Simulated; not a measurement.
# S2TlCo2, LDA with spin-orbit coupling: a self-consistent calculation at fixed positions

Program: an electronic-structure code (development build), plane waves with its own PAW datasets. The cell is strained, with displaced atoms. It was generated, and needn't be a real material.

## Input

Lengths are in Å, energies in eV and positions fractional. Keys for the starting density, mixing and convergence are left out.

```yaml
crystal:
  lattice:
    - [0.013743, 3.714287, -0.010027]
    - [3.745306, 0.013743, -0.030886]
    - [1.933008, 1.881377, -6.646483]
  atoms:
    - { symbol: S, position: [0.333449, 0.361997, 0.298129] }
    - { symbol: S, position: [0.640567, 0.629425, 0.692185] }
    - { symbol: Tl, position: [0.983247, 0.989465, 0.996687] }
    - { symbol: Co, position: [0.769627, 0.280382, 0.483655] }
    - { symbol: Co, position: [0.258111, 0.771333, 0.498913] }
kpoints:
  mp_grid: { grid: [5, 5, 3], shift: [0.0, 0.5, 0.0] }
magnetization:
  noncollinear: true
  spin_orbit: true
scf:
  occupations: { method: fermi_dirac, width: 0.0995 }
hamiltonian:
  pseudopotentials: { kind: paw_fr }
  xc: lda
basis:
  ecutwfc: 420
```

## Result

- Free energy: -23047.2632 eV per cell, -4609.4526 eV per atom (its zero depends on the PAW datasets)
- Energy extrapolated to zero smearing: -23047.1510 eV per cell
- Valence electrons: 59
- k-points at the start of the run: 38
- Spin: spinor wavefunctions, with every site's spin moment under 0.01 μB

Electrons near each atom are the smooth valence density's integral over a sphere (radii in Å: S 1.32, Tl 1.40, Co 1.39). The spheres may overlap, only waves up to 11 Å⁻¹ are summed, and the values aren't ionic charges.

| Atom | Electrons |
|---|---|
| S 1 | 5.49 |
| S 2 | 5.44 |
| Tl 3 | 11.17 |
| Co 4 | 17.11 |
| Co 5 | 17.05 |

Long-wave Fourier components of the smooth valence density, as the integral over the cell of the density times exp(-iG·r), in electrons:

| h k l | d, Å | Re | Im |
|---|---|---|---|
| 0 0 1 | 6.625 | -23.7 | -1.60 |
| 0 1 1 | 3.619 | 4.38 | 0.59 |
| 0 1 0 | 3.588 | 2.91 | 0.55 |
| 1 0 1 | 3.581 | 4.48 | 0.57 |
| 1 0 0 | 3.571 | 5.30 | 0.47 |
| 0 0 2 | 3.313 | 29.0 | 2.91 |
| 0 1 2 | 2.880 | 12.9 | 1.03 |
| 1 0 2 | 2.850 | 9.37 | 1.55 |
| 1 0 -1 | 2.835 | 8.81 | 1.07 |
| 0 1 -1 | 2.834 | 12.5 | -0.13 |
| 1 1 1 | 2.647 | -13.2 | 6.29 |
| 1 -1 0 | 2.627 | -13.5 | -1.31 |
| 1 1 2 | 2.471 | 26.2 | -2.28 |
| 1 -1 -1 | 2.449 | 26.2 | 0.52 |

A later search on this cell and these settings reached a state 6.7 meV per atom lower, so the state above isn't the ground state.
